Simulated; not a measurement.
# V4Hf2, a composed functional: a self-consistent calculation at fixed positions

Program: an electronic-structure code (development build), plane waves with its own PAW datasets. The cell is a known structure type with other elements put in, at an estimated volume. It was generated, and needn't be a real material.

## Input

Lengths are in Å, energies in eV and positions fractional. Keys for the starting density, mixing and convergence are left out.

```yaml
crystal:
  lattice:
    - [0.0, 3.800281, 3.800281]
    - [3.800281, 0.0, 3.800281]
    - [3.800281, 3.800281, 0.0]
  atoms:
    - { symbol: V, position: [0.625, 0.625, 0.625], spin: 2.0 }
    - { symbol: V, position: [0.125, 0.625, 0.625], spin: -2.0 }
    - { symbol: V, position: [0.625, 0.625, 0.125], spin: 2.0 }
    - { symbol: V, position: [0.625, 0.125, 0.625], spin: -2.0 }
    - { symbol: Hf, position: [0.0, 0.0, 0.0] }
    - { symbol: Hf, position: [0.25, 0.25, 0.25] }
kpoints:
  mp_grid: { grid: [4, 4, 4], shift: [0, 0, 0] }
magnetization:
  spin_polarized: true
scf:
  occupations: { method: fermi_dirac }
hamiltonian:
  pseudopotentials: { kind: paw }
  xc:
    exchange: pbe
    correlation: pbe
    exx: [{ coeff: 0.345, omega: 1.013 }, { coeff: 0.1 }]
basis:
  ecutwfc: 420
```

## Result

- Free energy: -43086.2450 eV per cell, -7181.0408 eV per atom (its zero depends on the PAW datasets)
- Energy extrapolated to zero smearing: -43086.1527 eV per cell
- Valence electrons: 104
- k-points at the start of the run: 18
- Spin: collinear
- Total spin moment of the cell: about 0.4 μB

Electrons near each atom are the smooth valence density's integral over a sphere (radii in Å: V 1.40, Hf 1.40). The spheres may overlap, only waves up to 11 Å⁻¹ are summed, and the values aren't ionic charges. The spin moments are the program's own, from other spheres that don't overlap.

| Atom | Electrons | Spin moment, μB |
|---|---|---|
| V 1 | 12.19 | 1.95 |
| V 2 | 12.20 | -1.84 |
| V 3 | 12.19 | 1.95 |
| V 4 | 12.20 | -1.84 |
| Hf 5 | 23.81 | 0.03 |
| Hf 6 | 23.81 | 0.03 |

Long-wave Fourier components of the smooth valence density, as its integral over the cell times exp(-iG·r), in electrons:

| h k l | d, Å | Re | Im |
|---|---|---|---|
| 0 1 0 | 4.388 | 6.43 | -6.43 |
| 1 0 0 | 4.388 | 6.43 | -6.43 |
| 0 0 1 | 4.388 | 6.42 | -6.42 |
| 1 1 1 | 4.388 | 6.42 | 6.42 |
| 1 -1 0 | 2.687 | 31.9 | 0.00 |
| 0 1 -1 | 2.687 | 32.1 | 0.00 |
| 1 0 -1 | 2.687 | 32.1 | 0.00 |
| 1 2 1 | 2.687 | 32.1 | 0.00 |
| 2 1 1 | 2.687 | 32.1 | 0.00 |
| 1 1 2 | 2.687 | 31.9 | 0.00 |
| 0 1 2 | 2.292 | 23.3 | 23.3 |
| 0 2 1 | 2.292 | 23.2 | 23.2 |
| 1 0 2 | 2.292 | 23.3 | 23.3 |
| 1 1 -1 | 2.292 | 23.2 | -23.2 |

This state isn't known to be the ground state.
